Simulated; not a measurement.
# ONH3, LC-ωPBE: a self-consistent calculation at fixed positions

Program: an electronic-structure code (development build), plane waves with its own PAW datasets. The system is an isolated atom, molecule or cluster in a periodic box.

## Input

Lengths are in Å, energies in eV and positions fractional. Keys for the starting density, mixing and convergence are left out.

```yaml
crystal:
  lattice:
    - [12.168836, 0.0, 0.0]
    - [0.0, 11.431759, 0.0]
    - [0.0, 0.0, 12.551898]
  atoms:
    - { symbol: O, position: [0.539530983, 0.465701177, 0.45409729] }
    - { symbol: "N", position: [0.475430306, 0.521832368, 0.530151161] }
    - { symbol: H, position: [0.573416215, 0.525442737, 0.413565201] }
    - { symbol: H, position: [0.426583785, 0.454088311, 0.56079979] }
    - { symbol: H, position: [0.526571977, 0.545911689, 0.586434799] }
kpoints:
  mp_grid: { grid: [1, 1, 1], shift: [0, 0, 0] }
magnetization:
  spin_polarized: false
scf:
  occupations: { method: fixed }
hamiltonian:
  pseudopotentials: { kind: paw }
  xc: lc_wpbe
basis:
  ecutwfc: 420
```

## Result

- Free energy: -999.2655 eV per cell, -199.8531 eV per atom (its zero depends on the PAW datasets)
- Valence electrons: 14
- k-points at the start of the run: 1
- Spin: not polarised

Electrons near each atom are the smooth valence density's integral over a sphere (radii in Å: O 0.95, N 1.02, H 0.66). The spheres may overlap, only waves up to 11 Å⁻¹ are summed, and the values aren't ionic charges.

| Atom | Electrons |
|---|---|
| O 1 | 6.02 |
| N 2 | 5.56 |
| H 3 | 1.12 |
| H 4 | 0.91 |
| H 5 | 1.05 |

Long-wave Fourier components of the smooth valence density, as its integral over the cell times exp(-iG·r), in electrons:

| h k l | d, Å | Re | Im |
|---|---|---|---|
| 0 0 1 | 12.552 | -13.1 | -0.48 |
| 1 0 0 | 12.169 | -13.2 | 0.79 |
| 0 1 0 | 11.432 | -13.3 | -0.49 |
| 1 0 1 | 8.737 | 13.1 | -0.27 |
| 1 0 -1 | 8.737 | 11.6 | -1.13 |
| 0 1 1 | 8.452 | 11.9 | 0.92 |
| 0 1 -1 | 8.452 | 12.9 | 0.00 |
| 1 1 0 | 8.332 | 12.9 | -0.31 |
| 1 -1 0 | 8.332 | 12.3 | -1.20 |
| 1 1 1 | 6.942 | -12.3 | -0.26 |
| 1 1 -1 | 6.942 | -11.8 | 0.76 |
| 1 -1 1 | 6.942 | -12.6 | 0.77 |
| 1 -1 -1 | 6.942 | -10.2 | 1.40 |
| 0 0 2 | 6.276 | 10.5 | 0.86 |

This state isn't known to be the ground state.
